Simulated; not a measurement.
# O12Si4V4, PBE +U: a self-consistent calculation at fixed positions

Program: an electronic-structure code (development build), plane waves with its own PAW datasets. The cell is a known structure type with other elements put in, at an estimated volume. It was generated, and needn't be a real material.

## Input

Lengths are in Å, energies in eV and positions fractional. Keys for the starting density, mixing and convergence are left out.

```yaml
crystal:
  lattice:
    - [4.71100144, 0.0, 0.0]
    - [0.0, 8.29567132, 0.0]
    - [0.0, 0.0, 5.76093676]
  atoms:
    - { symbol: O, position: [0.87, 0.25, 0.0] }
    - { symbol: O, position: [0.87, 0.25, 0.5] }
    - { symbol: O, position: [0.13, 0.75, 0.0] }
    - { symbol: O, position: [0.13, 0.75, 0.5] }
    - { symbol: O, position: [0.2813, 0.0838, 0.25] }
    - { symbol: O, position: [0.2813, 0.0838, 0.75] }
    - { symbol: O, position: [0.7187, 0.9162, 0.25] }
    - { symbol: O, position: [0.7187, 0.9162, 0.75] }
    - { symbol: O, position: [0.2813, 0.4162, 0.25] }
    - { symbol: O, position: [0.2813, 0.4162, 0.75] }
    - { symbol: O, position: [0.7187, 0.5838, 0.25] }
    - { symbol: O, position: [0.7187, 0.5838, 0.75] }
    - { symbol: Si, position: [0.0743, 0.25, 0.25] }
    - { symbol: Si, position: [0.0743, 0.25, 0.75] }
    - { symbol: Si, position: [0.9257, 0.75, 0.25] }
    - { symbol: Si, position: [0.9257, 0.75, 0.75] }
    - { symbol: V, position: [0.5, 0.0, 0.0] }
    - { symbol: V, position: [0.5, 0.0, 0.5] }
    - { symbol: V, position: [0.5, 0.5, 0.0] }
    - { symbol: V, position: [0.5, 0.5, 0.5] }
kpoints:
  mp_grid: { grid: [4, 2, 3], shift: [0.0, 0.5, 0.5] }
magnetization:
  spin_polarized: true
scf:
  occupations: { method: fermi_dirac }
hamiltonian:
  pseudopotentials: { kind: paw }
  xc: pbe
  hubbard:
    projectors: all-electron-ortho-atomic
    sites: [{ species: V, l: d, u: 5.83, j: 0.77 }]
basis:
  ecutwfc: 420
```

## Result

- Free energy: -21005.4652 eV per cell, -1050.2733 eV per atom (its zero depends on the PAW datasets)
- Energy extrapolated to zero smearing: -21005.4651 eV per cell
- Valence electrons: 140
- k-points at the start of the run: 12 (the crystal's symmetry wasn't imposed)
- Spin: collinear
- Total spin moment of the cell: about 0.0 μB

Electrons near each atom are the smooth valence density's integral over a sphere (radii in Å: O 0.95, Si 1.40, V 1.40). The spheres may overlap, only waves up to 11 Å⁻¹ are summed, and the values aren't ionic charges. The spin moments are the program's own, from other spheres that don't overlap.

| Atom | Electrons | Spin moment, μB |
|---|---|---|
| O 1 | 5.83 | 0.00 |
| O 2 | 5.83 | 0.00 |
| O 3 | 5.83 | 0.00 |
| O 4 | 5.83 | 0.00 |
| O 5 | 5.93 | 0.00 |
| O 6 | 5.93 | 0.00 |
| O 7 | 5.93 | 0.00 |
| O 8 | 5.93 | 0.00 |
| O 9 | 5.93 | 0.00 |
| O 10 | 5.93 | 0.00 |
| O 11 | 5.93 | 0.00 |
| O 12 | 5.93 | 0.00 |
| Si 13 | 5.95 | 0.00 |
| Si 14 | 5.95 | 0.00 |
| Si 15 | 5.95 | 0.00 |
| Si 16 | 5.95 | 0.00 |
| V 17 | 13.10 | 2.01 |
| V 18 | 13.10 | -2.01 |
| V 19 | 13.10 | -2.01 |
| V 20 | 13.10 | 2.01 |

Long-wave Fourier components of the smooth valence density, as its integral over the cell times exp(-iG·r), in electrons:

| h k l | d, Å | Re | Im |
|---|---|---|---|
| 1 0 0 | 4.711 | -28.4 | 0.00 |
| 0 2 0 | 4.148 | 33.2 | 0.00 |
| 1 1 0 | 4.096 | -9.13 | 0.00 |
| 1 -1 0 | 4.096 | 9.13 | 0.00 |
| 1 2 0 | 3.113 | -53.9 | 0.00 |
| 1 -2 0 | 3.113 | -53.9 | 0.00 |
| 0 0 2 | 2.881 | 11.4 | 0.00 |
| 1 0 2 | 2.458 | -13.5 | 0.00 |
| 1 0 -2 | 2.458 | -13.5 | 0.00 |
| 1 3 0 | 2.385 | -40.4 | 0.00 |
| 1 -3 0 | 2.385 | 40.4 | 0.00 |
| 0 2 2 | 2.366 | -0.47 | 0.00 |
| 0 2 -2 | 2.366 | -0.47 | 0.00 |
| 1 1 2 | 2.356 | 26.3 | 0.00 |

This state isn't known to be the ground state.
